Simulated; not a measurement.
# BaTiO3, a composed functional +U: a self-consistent calculation at fixed positions

Program: an electronic-structure code (development build), plane waves with its own PAW datasets. The cell matches entry 1559963 of the Crystallography Open Database, at 0.996 times its volume per atom.

## Input

Lengths are in Å, energies in eV and positions fractional. Keys for the starting density, mixing and convergence are left out.

```yaml
crystal:
  lattice:
    - [4.02934716, 0.0, 0.0]
    - [0.0, 4.02934716, 0.0]
    - [0.0, 0.0, 4.02934716]
  atoms:
    - { symbol: Ba, position: [0.0, 0.0, 0.0] }
    - { symbol: Ti, position: [0.5, 0.5, 0.5] }
    - { symbol: O, position: [0.5, 0.5, 0.0] }
    - { symbol: O, position: [0.0, 0.5, 0.5] }
    - { symbol: O, position: [0.5, 0.0, 0.5] }
kpoints:
  mp_grid: { grid: [5, 5, 5], shift: [0.0, 0.0, 0.0] }
magnetization:
  spin_polarized: false
scf:
  occupations: { method: fermi_dirac, width: 0.1399 }
  lower_state_search: "off"
hamiltonian:
  pseudopotentials: { kind: paw }
  xc: { exchange: rpbe, correlation: none }
  hubbard:
    projectors: all-electron-ortho-atomic
    sites: [{ species: Ti, l: d, u_eff: 2.99 }]
basis:
  ecutwfc: 420
```

## Result

- Free energy: -10043.9446 eV per cell, -2008.7889 eV per atom (its zero depends on the PAW datasets)
- Energy extrapolated to zero smearing: -10043.9445 eV per cell
- Valence electrons: 40
- k-points at the start of the run: 10
- Spin: not polarised

Electrons near each atom are the smooth valence density's integral over a sphere (radii in Å: Ba 1.40, Ti 1.40, O 0.95). The spheres may overlap, only waves up to 11 Å⁻¹ are summed, and the values aren't ionic charges.

| Atom | Electrons |
|---|---|
| Ba 1 | 7.46 |
| Ti 2 | 11.47 |
| O 3 | 5.74 |
| O 4 | 5.74 |
| O 5 | 5.74 |

Eigenvalues of the Hubbard occupation matrices (for one spin):

- Ti 2 3d: 0.17 0.17 0.17 0.29 0.29

Long-wave Fourier components of the smooth valence density, as its integral over the cell times exp(-iG·r), in electrons:

| h k l | d, Å | Re | Im |
|---|---|---|---|
| 0 0 1 | 4.029 | -8.48 | 0.00 |
| 0 1 0 | 4.029 | -8.48 | 0.00 |
| 1 0 0 | 4.029 | -8.48 | 0.00 |
| 0 1 1 | 2.849 | 5.51 | 0.00 |
| 0 1 -1 | 2.849 | 5.51 | 0.00 |
| 1 0 1 | 2.849 | 5.51 | 0.00 |
| 1 0 -1 | 2.849 | 5.51 | 0.00 |
| 1 1 0 | 2.849 | 5.51 | 0.00 |
| 1 -1 0 | 2.849 | 5.51 | 0.00 |
| 1 1 1 | 2.326 | 7.26 | 0.00 |
| 1 1 -1 | 2.326 | 7.26 | 0.00 |
| 1 -1 1 | 2.326 | 7.26 | 0.00 |
| 1 -1 -1 | 2.326 | 7.26 | 0.00 |
| 0 0 2 | 2.015 | 15.1 | 0.00 |

This state isn't known to be the ground state.
